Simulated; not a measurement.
# O6W2F, r2SCAN: a self-consistent calculation at fixed positions

Program: an electronic-structure code (development build), plane waves with its own PAW datasets. The cell is a crystal's, with a point defect. It was generated, and needn't be a real material.

## Input

Lengths are in Å, energies in eV and positions fractional. Keys for the starting density, mixing and convergence are left out.

```yaml
crystal:
  lattice:
    - [5.683739, -0.022865, 0.013143]
    - [-0.022865, 5.798236, 0.034007]
    - [0.008856, 0.022914, 3.931548]
  atoms:
    - { symbol: O, position: [0.25164, 0.256602, 0.471088] }
    - { symbol: O, position: [0.754934, 0.747958, 0.515847] }
    - { symbol: W, position: [0.253811, 0.260414, 0.925972] }
    - { symbol: W, position: [0.753612, 0.740789, 0.079747] }
    - { symbol: O, position: [0.996743, 0.99665, 0.982794] }
    - { symbol: O, position: [0.501982, 0.999481, 0.990786] }
    - { symbol: O, position: [0.499911, 0.498016, 0.992262] }
    - { symbol: O, position: [0.011507, 0.506249, 0.01249] }
    - { symbol: F, position: [0.273217, 0.787129, 0.517384] }
kpoints:
  mp_grid: { grid: [3, 3, 5], shift: [0.0, 0.5, 0.0] }
magnetization:
  spin_polarized: false
scf:
  occupations: { method: fermi_dirac }
  lower_state_search: "off"
hamiltonian:
  pseudopotentials: { kind: paw }
  xc: r2scan
basis:
  ecutwfc: 500
```

## Result

- Free energy: -25012.1818 eV per cell, -2779.1313 eV per atom (its zero depends on the PAW datasets)
- Energy extrapolated to zero smearing: -25012.0726 eV per cell
- Valence electrons: 71
- k-points at the start of the run: 23
- Spin: not polarised

Electrons near each atom are the smooth valence density's integral over a sphere (radii in Å: O 0.95, W 1.40, F 0.96). The spheres may overlap, only waves up to 11 Å⁻¹ are summed, and the values aren't ionic charges.

| Atom | Electrons |
|---|---|
| O 1 | 5.76 |
| O 2 | 5.82 |
| W 3 | 12.66 |
| W 4 | 12.83 |
| O 5 | 5.58 |
| O 6 | 5.56 |
| O 7 | 5.67 |
| O 8 | 5.65 |
| F 9 | 6.49 |

Long-wave Fourier components of the smooth valence density, as its integral over the cell times exp(-iG·r), in electrons:

| h k l | d, Å | Re | Im |
|---|---|---|---|
| 0 1 0 | 5.798 | -0.12 | 6.78 |
| 1 0 0 | 5.684 | -0.86 | -6.84 |
| 1 -1 0 | 4.075 | 22.2 | -0.77 |
| 1 1 0 | 4.043 | -22.5 | -0.49 |
| 0 0 1 | 3.931 | 19.8 | 0.64 |
| 0 1 1 | 3.272 | 3.33 | -4.41 |
| 1 0 1 | 3.240 | 7.08 | 4.69 |
| 0 1 -1 | 3.236 | -7.17 | -6.50 |
| 1 0 -1 | 3.226 | -5.69 | 5.87 |
| 0 2 0 | 2.899 | -9.46 | 2.74 |
| 2 0 0 | 2.842 | -9.73 | 1.98 |
| 1 -1 -1 | 2.836 | 8.66 | 0.82 |
| 1 1 1 | 2.835 | -8.12 | 4.62 |
| 1 -1 1 | 2.822 | 8.04 | 0.05 |

This state isn't known to be the ground state.
